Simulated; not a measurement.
# O2RbGd, PBE: a self-consistent calculation at fixed positions

Program: an electronic-structure code (development build), plane waves with its own PAW datasets. The cell is a known structure type with other elements put in, at an estimated volume. It was generated, and needn't be a real material.

## Input

Lengths are in Å, energies in eV and positions fractional. Keys for the starting density, mixing and convergence are left out.

```yaml
crystal:
  lattice:
    - [1.784545, 3.090921, 0.0]
    - [-1.784545, 3.090921, 0.0]
    - [0.0, -2.060611, 6.469702]
  atoms:
    - { symbol: O, position: [0.22, 0.22, 0.66] }
    - { symbol: O, position: [0.78, 0.78, 0.34] }
    - { symbol: Rb, position: [0.0, 0.0, 0.0] }
    - { symbol: Gd, position: [0.5, 0.5, 0.5] }
kpoints:
  mp_grid: { grid: [6, 6, 3], shift: [0.5, 0.5, 0.0] }
magnetization:
  spin_polarized: false
scf:
  occupations: { method: fermi_dirac }
  lower_state_search: "off"
hamiltonian:
  pseudopotentials: { kind: paw }
  xc: pbe
basis:
  ecutwfc: 420
```

## Result

- Free energy: -13732.3360 eV per cell, -3433.0840 eV per atom (its zero depends on the PAW datasets)
- Energy extrapolated to zero smearing: -13731.9729 eV per cell
- Valence electrons: 39
- k-points at the start of the run: 33
- Spin: not polarised

Electrons near each atom are the smooth valence density's integral over a sphere (radii in Å: O 0.95, Rb 1.40, Gd 1.40). The spheres may overlap, only waves up to 11 Å⁻¹ are summed, and the values aren't ionic charges.

| Atom | Electrons |
|---|---|
| O 1 | 5.65 |
| O 2 | 5.65 |
| Rb 3 | 7.50 |
| Gd 4 | 16.03 |

Long-wave Fourier components of the smooth valence density, as its integral over the cell times exp(-iG·r), in electrons:

| h k l | d, Å | Re | Im |
|---|---|---|---|
| 0 0 1 | 6.470 | -14.6 | 0.00 |
| 0 0 2 | 3.235 | 11.6 | 0.00 |
| 1 1 -1 | 3.053 | -4.65 | 0.00 |
| 0 1 0 | 3.053 | -4.65 | 0.00 |
| 1 0 0 | 3.053 | -4.65 | 0.00 |
| 1 0 -1 | 2.945 | 6.02 | 0.00 |
| 0 1 -1 | 2.945 | 6.02 | 0.00 |
| 1 1 0 | 2.945 | 6.02 | 0.00 |
| 0 1 1 | 2.607 | 18.7 | 0.00 |
| 1 0 1 | 2.607 | 18.7 | 0.00 |
| 1 1 -2 | 2.607 | 18.7 | 0.00 |
| 0 1 -2 | 2.418 | 0.53 | 0.00 |
| 1 0 -2 | 2.418 | 0.53 | 0.00 |
| 1 1 1 | 2.418 | 0.53 | 0.00 |

This state isn't known to be the ground state.
